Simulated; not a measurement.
# Li2Mn2O4, LDA: a self-consistent calculation at fixed positions

Program: an electronic-structure code (development build), plane waves with its own PAW datasets. The cell matches entry 1514028 of the Crystallography Open Database, at 0.986 times its volume per atom.

## Input

Lengths are in Å, energies in eV and positions fractional. Keys for the starting density, mixing and convergence are left out.

```yaml
crystal:
  lattice:
    - [4.553682, 0.0, 0.0]
    - [0.0, 2.792299, 0.0]
    - [0.0, 0.0, 5.721337]
  atoms:
    - { symbol: Li, position: [0.25, 0.25, 0.083] }
    - { symbol: Li, position: [0.75, 0.75, 0.917] }
    - { symbol: Mn, position: [0.25, 0.25, 0.631], spin: 4.5, spin_axis: [1.0, 0.0, 0.0] }
    - { symbol: Mn, position: [0.75, 0.75, 0.369], spin: 4.5, spin_axis: [-0.5, 0.86602, 0.0] }
    - { symbol: O, position: [0.75, 0.25, 0.141] }
    - { symbol: O, position: [0.25, 0.75, 0.859] }
    - { symbol: O, position: [0.75, 0.25, 0.612] }
    - { symbol: O, position: [0.25, 0.75, 0.388] }
kpoints:
  mp_grid: { grid: [4, 6, 3], shift: [0.5, 0.5, 0.5] }
magnetization:
  noncollinear: true
  spin_orbit: false
scf:
  occupations: { method: methfessel_paxton, width: 0.0415 }
hamiltonian:
  pseudopotentials: { kind: paw }
  xc: lda
basis:
  ecutwfc: 420
```

## Result

- Free energy: -10311.0051 eV per cell, -1288.8756 eV per atom (its zero depends on the PAW datasets)
- Energy extrapolated to zero smearing: -10311.0051 eV per cell
- Valence electrons: 60
- k-points at the start of the run: 12
- Spin: spinor wavefunctions
- Total spin moment of the cell: about (0.0, 0.0, 0.0) μB

Electrons near each atom are the smooth valence density's integral over a sphere (radii in Å: Li 1.40, Mn 1.40, O 0.95). The spheres may overlap, only waves up to 11 Å⁻¹ are summed, and the values aren't ionic charges. The spin moments are the program's own, under a smooth weight round each atom that overlaps its neighbours', so an atom can show some of a neighbour's spin and they needn't add up to the total.

| Atom | Electrons | Spin moment (x, y, z), μB |
|---|---|---|
| Li 1 | 3.63 | 0.01, -0.01, 0.00 |
| Li 2 | 3.63 | -0.01, 0.01, 0.00 |
| Mn 3 | 15.15 | 2.82, -1.62, 0.00 |
| Mn 4 | 15.15 | -2.82, 1.63, 0.00 |
| O 5 | 5.71 | -0.38, 0.22, 0.00 |
| O 6 | 5.71 | 0.38, -0.22, 0.00 |
| O 7 | 5.66 | -0.12, 0.07, 0.00 |
| O 8 | 5.66 | 0.12, -0.07, 0.00 |

Long-wave Fourier components of the smooth valence density, as its integral over the cell times exp(-iG·r), in electrons:

| h k l | d, Å | Re | Im |
|---|---|---|---|
| 0 0 1 | 5.721 | -15.0 | 0.00 |
| 1 0 1 | 3.563 | 15.7 | 0.00 |
| 1 0 -1 | 3.563 | -15.7 | 0.00 |
| 0 0 2 | 2.861 | 0.03 | 0.00 |
| 0 1 1 | 2.509 | 10.7 | 0.00 |
| 0 1 -1 | 2.509 | -10.7 | 0.00 |
| 1 0 2 | 2.422 | -5.80 | 0.00 |
| 1 0 -2 | 2.422 | 5.80 | 0.00 |
| 1 1 0 | 2.380 | -6.02 | 0.00 |
| 1 -1 0 | 2.380 | 6.02 | 0.00 |
| 2 0 0 | 2.277 | -34.2 | 0.00 |
| 1 1 1 | 2.198 | 7.58 | 0.00 |
| 1 1 -1 | 2.198 | 7.58 | 0.00 |
| 1 -1 1 | 2.198 | -7.58 | 0.00 |

This state isn't known to be the ground state.
